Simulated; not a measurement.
# Sb2EuMn2, a composed functional: a self-consistent calculation at fixed positions

Program: an electronic-structure code (development build), plane waves with its own PAW datasets. The cell is a known structure type with other elements put in, at an estimated volume. It was generated, and needn't be a real material.

## Input

Lengths are in Å, energies in eV and positions fractional. Keys for the starting density, mixing and convergence are left out.

```yaml
crystal:
  lattice:
    - [2.214585, 3.835773, 0.0]
    - [-2.214585, 3.835773, 0.0]
    - [0.0, 0.0, 7.464603]
  atoms:
    - { symbol: Sb, position: [0.3333, 0.3334, 0.26] }
    - { symbol: Sb, position: [0.6667, 0.6666, 0.74] }
    - { symbol: Eu, position: [0.0, 0.0, 0.0] }
    - { symbol: Mn, position: [0.3333, 0.3334, 0.62] }
    - { symbol: Mn, position: [0.6667, 0.6666, 0.38] }
kpoints:
  mp_grid: { grid: [5, 5, 3], shift: [0.0, 0.0, 0.5] }
magnetization:
  spin_polarized: false
scf:
  occupations: { method: fermi_dirac, width: 0.0246 }
  lower_state_search: "off"
hamiltonian:
  pseudopotentials: { kind: paw }
  xc: { exchange: { slater: 0.64, rpw86: 0.36 }, correlation: lda }
basis:
  ecutwfc: 420
```

## Result

- Free energy: -29295.7930 eV per cell, -5859.1586 eV per atom (its zero depends on the PAW datasets)
- Energy extrapolated to zero smearing: -29295.7426 eV per cell
- Valence electrons: 77
- k-points at the start of the run: 24
- Spin: not polarised

Electrons near each atom are the smooth valence density's integral over a sphere (radii in Å: Sb 1.40, Eu 1.40, Mn 1.40). The spheres may overlap, only waves up to 11 Å⁻¹ are summed, and the values aren't ionic charges.

| Atom | Electrons |
|---|---|
| Sb 1 | 13.29 |
| Sb 2 | 13.29 |
| Eu 3 | 14.74 |
| Mn 4 | 14.25 |
| Mn 5 | 14.25 |

Long-wave Fourier components of the smooth valence density, as its integral over the cell times exp(-iG·r), in electrons:

| h k l | d, Å | Re | Im |
|---|---|---|---|
| 0 0 1 | 7.465 | -7.03 | 0.00 |
| 0 1 0 | 3.836 | -10.9 | 0.00 |
| 1 1 0 | 3.836 | -10.9 | 0.00 |
| 1 0 0 | 3.836 | -10.9 | 0.00 |
| 0 0 2 | 3.732 | -7.90 | 0.00 |
| 0 1 1 | 3.412 | 15.7 | 0.00 |
| 0 1 -1 | 3.412 | 23.1 | 0.00 |
| 1 1 1 | 3.412 | 23.1 | 0.00 |
| 1 1 -1 | 3.412 | 15.7 | 0.00 |
| 1 0 1 | 3.412 | 15.7 | 0.00 |
| 1 0 -1 | 3.412 | 23.1 | 0.00 |
| 0 1 2 | 2.675 | 1.16 | 0.00 |
| 0 1 -2 | 2.675 | 30.9 | 0.00 |
| 1 1 2 | 2.675 | 30.9 | 0.00 |

A later search on this cell and these settings reached a state 3.8 meV per atom lower, so the state above isn't the ground state.
